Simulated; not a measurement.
# Ga4Te7InSr2, r2SCAN: a self-consistent calculation at fixed positions

Program: an electronic-structure code (development build), plane waves with its own PAW datasets. The cell is a crystal's, with a point defect. It was generated, and needn't be a real material.

## Input

Lengths are in Å, energies in eV and positions fractional. Keys for the starting density, mixing and convergence are left out.

```yaml
crystal:
  lattice:
    - [3.422535, 5.475259, 0.153964]
    - [3.144848, -5.314205, 0.043841]
    - [-0.341433, -0.110247, -11.431867]
  atoms:
    - { symbol: Ga, position: [0.245591, 0.753743, 0.999098] }
    - { symbol: Ga, position: [0.762756, 0.239728, 0.000703] }
    - { symbol: Ga, position: [0.746921, 0.231331, 0.502935] }
    - { symbol: Ga, position: [0.247207, 0.745007, 0.500861] }
    - { symbol: Te, position: [0.507584, 0.007835, 0.678766] }
    - { symbol: Te, position: [0.992929, 0.502399, 0.824855] }
    - { symbol: In, position: [0.507492, 0.000157, 0.327544] }
    - { symbol: Te, position: [0.995717, 0.501131, 0.175236] }
    - { symbol: Te, position: [0.661266, 0.818385, 0.001069] }
    - { symbol: Te, position: [0.327986, 0.174051, 0.002431] }
    - { symbol: Te, position: [0.81869, 0.675311, 0.498822] }
    - { symbol: Te, position: [0.188846, 0.325191, 0.50518] }
    - { symbol: Sr, position: [0.495552, 0.499676, 0.754095] }
    - { symbol: Sr, position: [0.517362, 0.515619, 0.247134] }
kpoints:
  mp_grid: { grid: [3, 4, 2], shift: [0.5, 0.5, 0.0] }
magnetization:
  spin_polarized: false
scf:
  occupations: { method: gaussian, width: 0.1063 }
  lower_state_search: "off"
hamiltonian:
  pseudopotentials: { kind: paw }
  xc: r2scan
basis:
  ecutwfc: 500
```

## Result

- Free energy: -76854.3030 eV per cell, -5489.5931 eV per atom (its zero depends on the PAW datasets)
- Energy extrapolated to zero smearing: -76854.2943 eV per cell
- Valence electrons: 197
- k-points at the start of the run: 12
- Spin: not polarised

Electrons near each atom are the smooth valence density's integral over a sphere (radii in Å: Ga 1.40, Te 1.40, In 1.40, Sr 1.40). The spheres may overlap, only waves up to 11 Å⁻¹ are summed, and the values aren't ionic charges.

| Atom | Electrons |
|---|---|
| Ga 1 | 12.33 |
| Ga 2 | 12.31 |
| Ga 3 | 12.22 |
| Ga 4 | 12.24 |
| Te 5 | 14.28 |
| Te 6 | 14.27 |
| In 7 | 11.56 |
| Te 8 | 14.25 |
| Te 9 | 14.35 |
| Te 10 | 14.31 |
| Te 11 | 14.25 |
| Te 12 | 14.27 |
| Sr 13 | 8.03 |
| Sr 14 | 8.03 |

Long-wave Fourier components of the smooth valence density, as its integral over the cell times exp(-iG·r), in electrons:

| h k l | d, Å | Re | Im |
|---|---|---|---|
| 0 0 1 | 11.415 | 1.83 | 3.23 |
| 1 0 0 | 5.726 | -14.1 | 1.99 |
| 0 0 2 | 5.707 | 54.2 | -3.25 |
| 0 1 0 | 5.480 | -15.9 | 0.74 |
| 1 -1 0 | 5.389 | -49.1 | 1.42 |
| 1 0 -1 | 5.248 | -1.14 | 2.03 |
| 0 1 -1 | 5.020 | -1.00 | -1.63 |
| 1 0 1 | 4.997 | 0.89 | -2.60 |
| 1 -1 -1 | 4.907 | -2.80 | 2.05 |
| 0 1 1 | 4.864 | 2.14 | 2.79 |
| 1 -1 1 | 4.840 | -2.80 | -2.98 |
| 1 0 -2 | 4.172 | 10.5 | -3.67 |
| 0 1 -2 | 4.036 | 16.9 | 1.55 |
| 1 -1 -2 | 3.953 | 0.04 | 1.05 |

This state isn't known to be the ground state.
